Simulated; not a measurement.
# SnMnF6, LDA +U with spin-orbit coupling: a self-consistent calculation at fixed positions

Program: an electronic-structure code (development build), plane waves with its own PAW datasets. The cell is strained, with displaced atoms. It was generated, and needn't be a real material.

## Input

Lengths are in Å, energies in eV and positions fractional. Keys for the starting density, mixing and convergence are left out.

```yaml
crystal:
  lattice:
    - [2.79304, 4.807453, 0.007715]
    - [-2.741535, 4.777717, 0.018431]
    - [-0.026502, -3.181909, 4.753501]
  atoms:
    - { symbol: Sn, position: [0.999929, 0.999953, 0.009507] }
    - { symbol: Mn, position: [0.513552, 0.49273, 0.506321], spin: 4.5, spin_axis: [0.50235, 0.86466, 0.00139] }
    - { symbol: F, position: [0.423541, 0.807257, 0.255239] }
    - { symbol: F, position: [0.024055, 0.407898, 0.231814] }
    - { symbol: F, position: [0.797851, 0.022922, 0.249043] }
    - { symbol: F, position: [0.549252, 0.18053, 0.734225] }
    - { symbol: F, position: [0.99961, 0.583998, 0.743252] }
    - { symbol: F, position: [0.179486, 0.978059, 0.749273] }
kpoints:
  mp_grid: { grid: [4, 4, 4], shift: [0.5, 0.0, 0.5] }
magnetization:
  noncollinear: true
  spin_orbit: true
scf:
  occupations: { method: fermi_dirac }
hamiltonian:
  pseudopotentials: { kind: paw_fr }
  xc: lda
  hubbard:
    projectors: all-electron-ortho-atomic
    sites: [{ species: Mn, l: d, u_eff: 5.03 }]
basis:
  ecutwfc: 420
```

## Result

- Free energy: -14483.5166 eV per cell, -1810.4396 eV per atom (its zero depends on the PAW datasets)
- Energy extrapolated to zero smearing: -14483.5166 eV per cell
- Valence electrons: 71
- k-points at the start of the run: 64
- Spin: spinor wavefunctions
- Total spin moment of the cell: about (2.5, 4.3, 0.0) μB

Electrons near each atom are the smooth valence density's integral over a sphere (radii in Å: Sn 1.40, Mn 1.40, F 0.96). The spheres may overlap, only waves up to 11 Å⁻¹ are summed, and the values aren't ionic charges. The spin moments are the program's own, under a smooth weight round each atom that overlaps its neighbours', so an atom can show some of a neighbour's spin and they needn't add up to the total.

| Atom | Electrons | Spin moment (x, y, z), μB |
|---|---|---|
| Sn 1 | 12.32 | 0.00, 0.00, 0.00 |
| Mn 2 | 13.25 | 2.22, 3.82, 0.01 |
| F 3 | 6.62 | 0.01, 0.03, 0.00 |
| F 4 | 6.64 | 0.01, 0.02, 0.00 |
| F 5 | 6.62 | 0.02, 0.03, 0.00 |
| F 6 | 6.59 | 0.01, 0.02, 0.00 |
| F 7 | 6.62 | 0.01, 0.02, 0.00 |
| F 8 | 6.62 | 0.01, 0.02, 0.00 |

Eigenvalues of the Hubbard occupation matrices (spin and orbital together):

- Mn 2 3d: 0.01 0.01 0.01 0.03 0.04 1.00 1.00 1.00 1.00 1.00

Long-wave Fourier components of the smooth valence density, as its integral over the cell times exp(-iG·r), in electrons:

| h k l | d, Å | Re | Im |
|---|---|---|---|
| 0 0 1 | 4.762 | -2.10 | -0.09 |
| 1 0 0 | 4.562 | 3.83 | -0.60 |
| 1 1 -1 | 4.536 | 5.22 | 0.37 |
| 0 1 0 | 4.533 | 4.98 | -0.68 |
| 1 0 -1 | 3.994 | 16.5 | -0.66 |
| 1 1 0 | 3.990 | 16.2 | 0.51 |
| 0 1 -1 | 3.956 | 17.2 | 1.12 |
| 1 0 1 | 2.868 | 23.6 | -1.36 |
| 0 1 1 | 2.868 | 19.7 | -0.35 |
| 1 1 -2 | 2.856 | 20.5 | -1.04 |
| 2 1 -1 | 2.780 | 3.63 | -3.83 |
| 1 -1 0 | 2.767 | 3.75 | -0.62 |
| 1 2 -1 | 2.754 | 3.65 | 1.75 |
| 1 1 1 | 2.460 | -8.22 | -0.71 |

This state isn't known to be the ground state.
